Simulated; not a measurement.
# B6Th, r2SCAN: a self-consistent calculation at fixed positions

Program: an electronic-structure code (development build), plane waves with its own PAW datasets. The cell is a known structure type with other elements put in, at an estimated volume, with no exact symmetry. It was generated, and needn't be a real material.

## Input

Lengths are in Å, energies in eV and positions fractional. Keys for the starting density, mixing and convergence are left out.

```yaml
crystal:
  lattice:
    - [4.20772582, -0.08100164, -0.04222527]
    - [-0.08100164, 4.20082699, 0.02322283]
    - [-0.04222527, 0.02322283, 4.1681151]
  atoms:
    - { symbol: B, position: [0.199593, 0.500554, 0.495165] }
    - { symbol: B, position: [0.507327, 0.199518, 0.50553] }
    - { symbol: B, position: [0.793444, 0.498899, 0.496013] }
    - { symbol: B, position: [0.491488, 0.796052, 0.493434] }
    - { symbol: B, position: [0.509988, 0.493807, 0.203535] }
    - { symbol: B, position: [0.502607, 0.491714, 0.802653] }
    - { symbol: Th, position: [0.006631, 0.004528, 0.002203] }
kpoints:
  mp_grid: { grid: [4, 4, 4], shift: [0.5, 0.0, 0.5] }
magnetization:
  spin_polarized: false
scf:
  occupations: { method: fermi_dirac }
  lower_state_search: "off"
hamiltonian:
  pseudopotentials: { kind: paw }
  xc: r2scan
basis:
  ecutwfc: 500
```

## Result

- Free energy: -14187.2694 eV per cell, -2026.7528 eV per atom (its zero depends on the PAW datasets)
- Energy extrapolated to zero smearing: -14187.2427 eV per cell
- Valence electrons: 30
- k-points at the start of the run: 32
- Spin: not polarised

Electrons near each atom are the smooth valence density's integral over a sphere (radii in Å: B 1.15, Th 1.40). The spheres may overlap, only waves up to 11 Å⁻¹ are summed, and the values aren't ionic charges.

| Atom | Electrons |
|---|---|
| B 1 | 3.49 |
| B 2 | 3.56 |
| B 3 | 3.60 |
| B 4 | 3.53 |
| B 5 | 3.62 |
| B 6 | 3.52 |
| Th 7 | 8.47 |

Long-wave Fourier components of the smooth valence density, as its integral over the cell times exp(-iG·r), in electrons:

| h k l | d, Å | Re | Im |
|---|---|---|---|
| 1 0 0 | 4.205 | -0.62 | -0.09 |
| 0 1 0 | 4.198 | -0.58 | -0.37 |
| 0 0 1 | 4.167 | -0.57 | -0.25 |
| 1 -1 0 | 3.030 | 4.86 | -0.33 |
| 1 0 -1 | 2.990 | 4.79 | -0.09 |
| 0 1 1 | 2.973 | 4.89 | -0.11 |
| 0 1 -1 | 2.942 | 4.53 | -0.21 |
| 1 0 1 | 2.931 | 4.67 | -0.18 |
| 1 1 0 | 2.916 | 4.75 | -0.28 |
| 1 -1 -1 | 2.476 | 4.37 | -0.03 |
| 1 -1 1 | 2.425 | 4.17 | -0.09 |
| 1 1 -1 | 2.396 | 3.87 | -0.08 |
| 1 1 1 | 2.382 | 3.53 | -0.15 |
| 2 0 0 | 2.102 | 2.85 | -0.26 |

This state isn't known to be the ground state.
